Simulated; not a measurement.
# Nd4O12, PBE: a self-consistent calculation at fixed positions

Program: an electronic-structure code (development build), plane waves with its own PAW datasets. The cell is a known structure type with other elements put in, at an estimated volume. It was generated, and needn't be a real material.

## Input

Lengths are in Å, energies in eV and positions fractional. Keys for the starting density, mixing and convergence are left out.

```yaml
crystal:
  lattice:
    - [6.194098, 0.0, 0.0]
    - [0.0, 6.64966, 0.0]
    - [0.0, 0.0, 4.235471]
  atoms:
    - { symbol: Nd, position: [0.367, 0.25, 0.059] }
    - { symbol: Nd, position: [0.133, 0.75, 0.559] }
    - { symbol: Nd, position: [0.867, 0.25, 0.441] }
    - { symbol: Nd, position: [0.633, 0.75, 0.941] }
    - { symbol: O, position: [0.525, 0.25, 0.584] }
    - { symbol: O, position: [0.975, 0.75, 0.084] }
    - { symbol: O, position: [0.025, 0.25, 0.916] }
    - { symbol: O, position: [0.475, 0.75, 0.416] }
    - { symbol: O, position: [0.166, 0.066, 0.377] }
    - { symbol: O, position: [0.334, 0.934, 0.877] }
    - { symbol: O, position: [0.666, 0.434, 0.123] }
    - { symbol: O, position: [0.834, 0.566, 0.623] }
    - { symbol: O, position: [0.834, 0.934, 0.623] }
    - { symbol: O, position: [0.666, 0.066, 0.123] }
    - { symbol: O, position: [0.334, 0.566, 0.877] }
    - { symbol: O, position: [0.166, 0.434, 0.377] }
kpoints:
  mp_grid: { grid: [3, 3, 4], shift: [0.0, 0.5, 0.5] }
magnetization:
  spin_polarized: false
scf:
  occupations: { method: fermi_dirac }
  lower_state_search: "off"
hamiltonian:
  pseudopotentials: { kind: paw }
  xc: pbe
basis:
  ecutwfc: 420
```

## Result

- Free energy: -36127.3338 eV per cell, -2257.9584 eV per atom (its zero depends on the PAW datasets)
- Energy extrapolated to zero smearing: -36126.9524 eV per cell
- Valence electrons: 128
- k-points at the start of the run: 8
- Spin: not polarised

Electrons near each atom are the smooth valence density's integral over a sphere (radii in Å: Nd 1.40, O 0.95). The spheres may overlap, only waves up to 11 Å⁻¹ are summed, and the values aren't ionic charges.

| Atom | Electrons |
|---|---|
| Nd 1 | 11.95 |
| Nd 2 | 11.95 |
| Nd 3 | 11.95 |
| Nd 4 | 11.95 |
| O 5 | 5.53 |
| O 6 | 5.53 |
| O 7 | 5.53 |
| O 8 | 5.53 |
| O 9 | 5.57 |
| O 10 | 5.57 |
| O 11 | 5.57 |
| O 12 | 5.57 |
| O 13 | 5.57 |
| O 14 | 5.57 |
| O 15 | 5.57 |
| O 16 | 5.57 |

Long-wave Fourier components of the smooth valence density, as its integral over the cell times exp(-iG·r), in electrons:

| h k l | d, Å | Re | Im |
|---|---|---|---|
| 0 1 1 | 3.572 | -12.5 | 0.00 |
| 0 1 -1 | 3.572 | 12.5 | 0.00 |
| 1 0 1 | 3.496 | -16.6 | 0.00 |
| 1 0 -1 | 3.496 | -16.6 | 0.00 |
| 0 2 0 | 3.325 | -22.6 | 0.00 |
| 2 0 0 | 3.097 | -3.23 | 0.00 |
| 1 1 1 | 3.095 | -12.0 | 0.00 |
| 1 1 -1 | 3.095 | -12.0 | 0.00 |
| 1 -1 1 | 3.095 | 12.0 | 0.00 |
| 1 -1 -1 | 3.095 | 12.0 | 0.00 |
| 2 1 0 | 2.808 | 6.36 | 0.00 |
| 2 -1 0 | 2.808 | -6.36 | 0.00 |
| 2 0 1 | 2.500 | -9.22 | 0.00 |
| 2 0 -1 | 2.500 | 9.22 | 0.00 |

This state isn't known to be the ground state.
